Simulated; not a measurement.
# Ir6Hf2B8, PBE: a self-consistent calculation at fixed positions

Program: an electronic-structure code (development build), plane waves with its own PAW datasets. The cell matches entry 2105436 of the Crystallography Open Database, at 1.011 times its volume per atom.

## Input

Lengths are in Å, energies in eV and positions fractional. Keys for the starting density, mixing and convergence are left out.

```yaml
crystal:
  lattice:
    - [7.574619, 0.0, 0.0]
    - [-3.78731, 6.559813, 0.0]
    - [0.0, 0.0, 3.499298]
  atoms:
    - { symbol: Ir, position: [0.0734, 0.3285, 0.25] }
    - { symbol: Ir, position: [0.7449, 0.0734, 0.75] }
    - { symbol: Ir, position: [0.6715, 0.7449, 0.25] }
    - { symbol: Ir, position: [0.9266, 0.6715, 0.75] }
    - { symbol: Ir, position: [0.2551, 0.9266, 0.25] }
    - { symbol: Ir, position: [0.3285, 0.2551, 0.75] }
    - { symbol: Hf, position: [0.3333, 0.6667, 0.75] }
    - { symbol: Hf, position: [0.6666, 0.3333, 0.25] }
    - { symbol: B, position: [0.0, 0.0, 0.0] }
    - { symbol: B, position: [0.0, 0.0, 0.5] }
    - { symbol: B, position: [0.395, 0.439, 0.25] }
    - { symbol: B, position: [0.956, 0.395, 0.75] }
    - { symbol: B, position: [0.561, 0.956, 0.25] }
    - { symbol: B, position: [0.605, 0.561, 0.75] }
    - { symbol: B, position: [0.044, 0.605, 0.25] }
    - { symbol: B, position: [0.439, 0.044, 0.75] }
kpoints:
  mp_grid: { grid: [3, 3, 5], shift: [0.0, 0.0, 0.0] }
magnetization:
  spin_polarized: false
scf:
  occupations: { method: fermi_dirac }
  lower_state_search: "off"
hamiltonian:
  pseudopotentials: { kind: paw }
  xc: pbe
basis:
  ecutwfc: 420
```

## Result

- Free energy: -104310.0342 eV per cell, -6519.3771 eV per atom (its zero depends on the PAW datasets)
- Energy extrapolated to zero smearing: -104309.9650 eV per cell
- Valence electrons: 178
- k-points at the start of the run: 15
- Spin: not polarised

Electrons near each atom are the smooth valence density's integral over a sphere (radii in Å: Ir 1.40, Hf 1.40, B 1.15). The spheres may overlap, only waves up to 11 Å⁻¹ are summed, and the values aren't ionic charges.

| Atom | Electrons |
|---|---|
| Ir 1 | 16.47 |
| Ir 2 | 16.47 |
| Ir 3 | 16.47 |
| Ir 4 | 16.47 |
| Ir 5 | 16.47 |
| Ir 6 | 16.47 |
| Hf 7 | 24.14 |
| Hf 8 | 24.14 |
| B 9 | 3.12 |
| B 10 | 3.12 |
| B 11 | 3.26 |
| B 12 | 3.26 |
| B 13 | 3.26 |
| B 14 | 3.26 |
| B 15 | 3.26 |
| B 16 | 3.26 |

Long-wave Fourier components of the smooth valence density, as its integral over the cell times exp(-iG·r), in electrons:

| h k l | d, Å | Re | Im |
|---|---|---|---|
| 0 1 0 | 6.560 | -10.6 | 0.00 |
| 1 -1 0 | 6.560 | -10.6 | -0.01 |
| 1 0 0 | 6.560 | -10.6 | -0.01 |
| 1 -2 0 | 3.787 | 8.95 | 0.01 |
| 1 1 0 | 3.787 | 8.95 | 0.01 |
| 2 -1 0 | 3.787 | 8.95 | 0.03 |
| 0 2 0 | 3.280 | -30.0 | 0.00 |
| 2 -2 0 | 3.280 | -30.0 | -0.01 |
| 2 0 0 | 3.280 | -30.0 | -0.01 |
| 0 1 1 | 3.087 | -17.6 | 0.00 |
| 0 1 -1 | 3.087 | 17.6 | 0.00 |
| 1 -1 1 | 3.087 | -17.6 | -0.01 |
| 1 -1 -1 | 3.087 | 17.6 | 0.01 |
| 1 0 1 | 3.087 | 17.6 | 0.01 |

This state isn't known to be the ground state.
